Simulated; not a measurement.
# B4Fe2F4, a composed functional: a self-consistent calculation at fixed positions

Program: an electronic-structure code (development build), plane waves with its own PAW datasets. The cell is a known structure type with other elements put in, at an estimated volume. It was generated, and needn't be a real material.

## Input

Lengths are in Å, energies in eV and positions fractional. Keys for the starting density, mixing and convergence are left out.

```yaml
crystal:
  lattice:
    - [5.357672, 0.0, 0.0]
    - [0.0, 5.357672, 0.0]
    - [0.0, 0.0, 2.977321]
  atoms:
    - { symbol: B, position: [0.394, 0.894, 0.0] }
    - { symbol: B, position: [0.106, 0.394, 0.0] }
    - { symbol: B, position: [0.606, 0.106, 0.0] }
    - { symbol: B, position: [0.894, 0.606, 0.0] }
    - { symbol: Fe, position: [0.0, 0.0, 0.0] }
    - { symbol: Fe, position: [0.5, 0.5, 0.0] }
    - { symbol: F, position: [0.183, 0.683, 0.5] }
    - { symbol: F, position: [0.317, 0.183, 0.5] }
    - { symbol: F, position: [0.817, 0.317, 0.5] }
    - { symbol: F, position: [0.683, 0.817, 0.5] }
kpoints:
  mp_grid: { grid: [2, 2, 4], shift: [0, 0, 0] }
magnetization:
  spin_polarized: false
scf:
  occupations: { method: cold, width: 0.079 }
hamiltonian:
  pseudopotentials: { kind: paw }
  xc:
    exchange: pbe
    correlation: pbe
    exx: { coeff: 0.456, omega: 0.141 }
basis:
  ecutwfc: 420
```

## Result

The hybrid ran on the mesh above. Its free energy and density were then corrected to a 4×4×6 mesh, by adding the change that a PBE run showed between the two meshes.

- Free energy: -12785.6460 eV per cell, -1278.5646 eV per atom (its zero depends on the PAW datasets)
- Valence electrons: 72
- k-points at the start of the run: 9
- Spin: not polarised

Electrons near each atom are the smooth valence density's integral over a sphere (radii in Å: B 1.15, Fe 1.40, F 0.96). The spheres may overlap, only waves up to 11 Å⁻¹ are summed, and the values aren't ionic charges.

| Atom | Electrons |
|---|---|
| B 1 | 2.75 |
| B 2 | 2.75 |
| B 3 | 2.75 |
| B 4 | 2.75 |
| Fe 5 | 15.58 |
| Fe 6 | 15.58 |
| F 7 | 6.77 |
| F 8 | 6.77 |
| F 9 | 6.77 |
| F 10 | 6.77 |

Long-wave Fourier components of the smooth valence density, as its integral over the cell times exp(-iG·r), in electrons:

| h k l | d, Å | Re | Im |
|---|---|---|---|
| 1 1 0 | 3.788 | 17.0 | 0.00 |
| 1 -1 0 | 3.788 | 17.0 | 0.00 |
| 0 0 1 | 2.977 | 6.94 | 0.00 |
| 0 2 0 | 2.679 | 8.37 | 0.00 |
| 2 0 0 | 2.679 | 8.37 | 0.00 |
| 1 2 0 | 2.396 | -11.2 | 0.00 |
| 1 -2 0 | 2.396 | 11.2 | 0.00 |
| 2 1 0 | 2.396 | 11.2 | 0.00 |
| 2 -1 0 | 2.396 | -11.2 | 0.00 |
| 1 1 1 | 2.341 | 20.7 | 0.00 |
| 1 1 -1 | 2.341 | 20.7 | 0.00 |
| 1 -1 1 | 2.341 | 20.7 | 0.00 |
| 1 -1 -1 | 2.341 | 20.7 | 0.00 |
| 0 2 1 | 1.991 | 28.3 | 0.00 |

This state isn't known to be the ground state.
